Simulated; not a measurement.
# P8Pa6, PBE: a self-consistent calculation at fixed positions

Program: an electronic-structure code (development build), plane waves with its own PAW datasets. The cell is disordered. It was generated, and needn't be a real material.

## Input

Lengths are in Å, energies in eV and positions fractional. Keys for the starting density, mixing and convergence are left out.

```yaml
crystal:
  lattice:
    - [6.31439, 0.27082, -1.262679]
    - [1.738828, 7.252389, -1.46049]
    - [0.590363, 0.024213, 6.768505]
  atoms:
    - { symbol: P, position: [0.396943, 0.899156, 0.776038] }
    - { symbol: P, position: [0.903333, 0.335813, 0.677624] }
    - { symbol: P, position: [0.227748, 0.38257, 0.39605] }
    - { symbol: P, position: [0.577936, 0.953206, 0.535821] }
    - { symbol: P, position: [0.588558, 0.230447, 0.478438] }
    - { symbol: P, position: [0.121242, 0.816926, 0.099358] }
    - { symbol: P, position: [0.846718, 0.487152, 0.409017] }
    - { symbol: P, position: [0.286759, 0.178352, 0.638728] }
    - { symbol: Pa, position: [0.850596, 0.717135, 0.780161] }
    - { symbol: Pa, position: [0.573217, 0.739932, 0.172408] }
    - { symbol: Pa, position: [0.015906, 0.20483, 0.079446] }
    - { symbol: Pa, position: [0.002815, 0.965676, 0.488122] }
    - { symbol: Pa, position: [0.528775, 0.165854, 0.059714] }
    - { symbol: Pa, position: [0.387317, 0.512457, 0.772962] }
kpoints:
  mp_grid: { grid: [3, 3, 3], shift: [0.5, 0.5, 0.0] }
magnetization:
  spin_polarized: false
scf:
  occupations: { method: fermi_dirac }
  lower_state_search: "off"
hamiltonian:
  pseudopotentials: { kind: paw }
  xc: pbe
basis:
  ecutwfc: 420
```

## Result

- Free energy: -87934.4521 eV per cell, -6281.0323 eV per atom (its zero depends on the PAW datasets)
- Energy extrapolated to zero smearing: -87934.0161 eV per cell
- Valence electrons: 118
- k-points at the start of the run: 14
- Spin: not polarised

Electrons near each atom are the smooth valence density's integral over a sphere (radii in Å: P 1.39, Pa 1.40). The spheres may overlap, only waves up to 11 Å⁻¹ are summed, and the values aren't ionic charges.

| Atom | Electrons |
|---|---|
| P 1 | 4.89 |
| P 2 | 4.82 |
| P 3 | 4.83 |
| P 4 | 5.22 |
| P 5 | 5.03 |
| P 6 | 4.66 |
| P 7 | 4.79 |
| P 8 | 5.15 |
| Pa 9 | 9.86 |
| Pa 10 | 9.78 |
| Pa 11 | 9.74 |
| Pa 12 | 9.79 |
| Pa 13 | 9.80 |
| Pa 14 | 9.80 |

Long-wave Fourier components of the smooth valence density, as the integral over the cell of the density times exp(-iG·r), in electrons:

| h k l | d, Å | Re | Im |
|---|---|---|---|
| 0 1 0 | 7.171 | 7.33 | -2.38 |
| 0 0 1 | 6.684 | 1.69 | 5.82 |
| 1 0 0 | 6.132 | -2.48 | 3.23 |
| 1 1 0 | 5.515 | -4.66 | -1.16 |
| 0 1 -1 | 5.279 | 4.23 | 8.45 |
| 1 0 -1 | 4.667 | -10.4 | -0.80 |
| 1 1 -1 | 4.650 | 6.61 | -2.53 |
| 0 1 1 | 4.575 | -6.27 | -6.83 |
| 1 0 1 | 4.383 | -4.55 | -1.07 |
| 1 -1 0 | 4.110 | 10.4 | 2.18 |
| 1 1 1 | 3.944 | -8.70 | -4.97 |
| 0 2 0 | 3.586 | -9.55 | -2.29 |
| 1 2 0 | 3.579 | 4.01 | -2.49 |
| 1 -1 1 | 3.564 | 1.45 | 6.12 |

This state isn't known to be the ground state.
